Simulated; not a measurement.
# S4Na6Au2, PBE: a self-consistent calculation at fixed positions

Program: an electronic-structure code (development build), plane waves with its own PAW datasets. The cell is a crystal's, with a point defect. It was generated, and needn't be a real material.

## Input

Lengths are in Å, energies in eV and positions fractional. Keys for the starting density, mixing and convergence are left out.

```yaml
crystal:
  lattice:
    - [3.871604, 2.219828, 5.537788]
    - [-3.923051, 2.218892, 5.573444]
    - [-0.026535, -4.474972, 5.569971]
  atoms:
    - { symbol: S, position: [0.10684, 0.12688, 0.151286] }
    - { symbol: S, position: [0.327555, 0.36784, 0.382405] }
    - { symbol: S, position: [0.908997, 0.851715, 0.83333] }
    - { symbol: S, position: [0.646159, 0.613601, 0.647353] }
    - { symbol: Na, position: [0.981746, 0.495176, 0.278348] }
    - { symbol: Na, position: [0.264827, 0.933288, 0.522846] }
    - { symbol: Na, position: [0.478834, 0.255505, 0.986925] }
    - { symbol: Au, position: [0.00624, 0.509438, 0.733069] }
    - { symbol: Na, position: [0.778669, 0.038866, 0.469625] }
    - { symbol: Na, position: [0.496343, 0.725139, 0.032117] }
    - { symbol: Na, position: [0.034725, 0.980772, 0.982277] }
    - { symbol: Au, position: [0.500853, 0.489466, 0.493982] }
kpoints:
  mp_grid: { grid: [3, 3, 3], shift: [0.0, 0.5, 0.5] }
magnetization:
  spin_polarized: false
scf:
  occupations: { method: fermi_dirac }
  lower_state_search: "off"
hamiltonian:
  pseudopotentials: { kind: paw }
  xc: pbe
basis:
  ecutwfc: 420
```

## Result

- Free energy: -38832.9689 eV per cell, -3236.0807 eV per atom (its zero depends on the PAW datasets)
- Energy extrapolated to zero smearing: -38832.9686 eV per cell
- Valence electrons: 116
- k-points at the start of the run: 14
- Spin: not polarised

Electrons near each atom are the smooth valence density's integral over a sphere (radii in Å: S 1.32, Na 1.40, Au 1.40). The spheres may overlap, only waves up to 11 Å⁻¹ are summed, and the values aren't ionic charges.

| Atom | Electrons |
|---|---|
| S 1 | 5.34 |
| S 2 | 5.38 |
| S 3 | 5.33 |
| S 4 | 5.34 |
| Na 5 | 8.31 |
| Na 6 | 8.29 |
| Na 7 | 8.22 |
| Au 8 | 17.67 |
| Na 9 | 8.31 |
| Na 10 | 8.23 |
| Na 11 | 8.80 |
| Au 12 | 17.99 |

Long-wave Fourier components of the smooth valence density, as the integral over the cell of the density times exp(-iG·r), in electrons:

| h k l | d, Å | Re | Im |
|---|---|---|---|
| 0 1 0 | 6.258 | -20.6 | 1.85 |
| 1 0 0 | 6.225 | 3.58 | -3.67 |
| 0 0 1 | 6.222 | -13.2 | 8.57 |
| 1 1 1 | 5.560 | -12.4 | -10.1 |
| 0 1 1 | 5.267 | 7.70 | -6.90 |
| 1 0 1 | 5.225 | 5.83 | 7.33 |
| 1 1 0 | 5.210 | 5.42 | 0.10 |
| 1 -1 0 | 3.897 | 12.6 | -4.05 |
| 1 0 -1 | 3.873 | 13.9 | -10.8 |
| 0 1 -1 | 3.873 | 24.0 | 7.20 |
| 1 2 1 | 3.555 | 14.1 | 9.27 |
| 1 1 2 | 3.546 | 24.3 | 2.24 |
| 2 1 1 | 3.530 | 21.9 | -9.22 |
| 1 -1 -1 | 3.308 | -4.52 | 3.10 |

This state isn't known to be the ground state.
